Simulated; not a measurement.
# F6AsK, r2SCAN: a self-consistent calculation at fixed positions

Program: an electronic-structure code (development build), plane waves with its own PAW datasets. The cell matches entry 2310854 of the Crystallography Open Database, at 0.967 times its volume per atom.

## Input

Lengths are in Å, energies in eV and positions fractional. Keys for the starting density, mixing and convergence are left out.

```yaml
crystal:
  lattice:
    - [3.63526974, 2.09882437, 2.38494858]
    - [-3.63526974, 2.09882437, 2.38494858]
    - [0.0, -4.19764873, 2.38494858]
  atoms:
    - { symbol: F, position: [0.269, 0.269, 0.918] }
    - { symbol: F, position: [0.918, 0.269, 0.269] }
    - { symbol: F, position: [0.269, 0.918, 0.269] }
    - { symbol: F, position: [0.731, 0.731, 0.082] }
    - { symbol: F, position: [0.082, 0.731, 0.731] }
    - { symbol: F, position: [0.731, 0.082, 0.731] }
    - { symbol: As, position: [0.0, 0.0, 0.0] }
    - { symbol: K, position: [0.5, 0.5, 0.5] }
kpoints:
  mp_grid: { grid: [4, 4, 4], shift: [0.5, 0.5, 0.5] }
magnetization:
  spin_polarized: false
scf:
  occupations: { method: fermi_dirac }
  lower_state_search: "off"
hamiltonian:
  pseudopotentials: { kind: paw }
  xc: r2scan
basis:
  ecutwfc: 500
```

## Result

- Free energy: -11268.6352 eV per cell, -1408.5794 eV per atom (its zero depends on the PAW datasets)
- Energy extrapolated to zero smearing: -11268.6352 eV per cell
- Valence electrons: 66
- k-points at the start of the run: 10
- Spin: not polarised

Electrons near each atom are the smooth valence density's integral over a sphere (radii in Å: F 0.96, As 1.40, K 1.40). The spheres may overlap, only waves up to 11 Å⁻¹ are summed, and the values aren't ionic charges.

| Atom | Electrons |
|---|---|
| F 1 | 6.72 |
| F 2 | 6.72 |
| F 3 | 6.72 |
| F 4 | 6.72 |
| F 5 | 6.72 |
| F 6 | 6.72 |
| As 7 | 15.74 |
| K 8 | 7.84 |

Long-wave Fourier components of the smooth valence density, as the integral over the cell of the density times exp(-iG·r), in electrons:

| h k l | d, Å | Re | Im |
|---|---|---|---|
| 0 0 1 | 4.727 | 13.2 | 0.00 |
| 1 0 0 | 4.727 | 13.2 | 0.00 |
| 0 1 0 | 4.727 | 13.2 | 0.00 |
| 1 0 -1 | 3.635 | 14.3 | 0.00 |
| 1 -1 0 | 3.635 | 14.3 | 0.00 |
| 0 1 -1 | 3.635 | 14.3 | 0.00 |
| 0 1 1 | 3.110 | 12.8 | 0.00 |
| 1 0 1 | 3.110 | 12.8 | 0.00 |
| 1 1 0 | 3.110 | 12.8 | 0.00 |
| 1 -1 1 | 2.882 | 15.3 | 0.00 |
| 1 -1 -1 | 2.882 | 15.3 | 0.00 |
| 1 1 -1 | 2.882 | 15.3 | 0.00 |
| 1 1 1 | 2.385 | -22.7 | 0.00 |
| 0 0 2 | 2.363 | -1.27 | 0.00 |

This state isn't known to be the ground state.
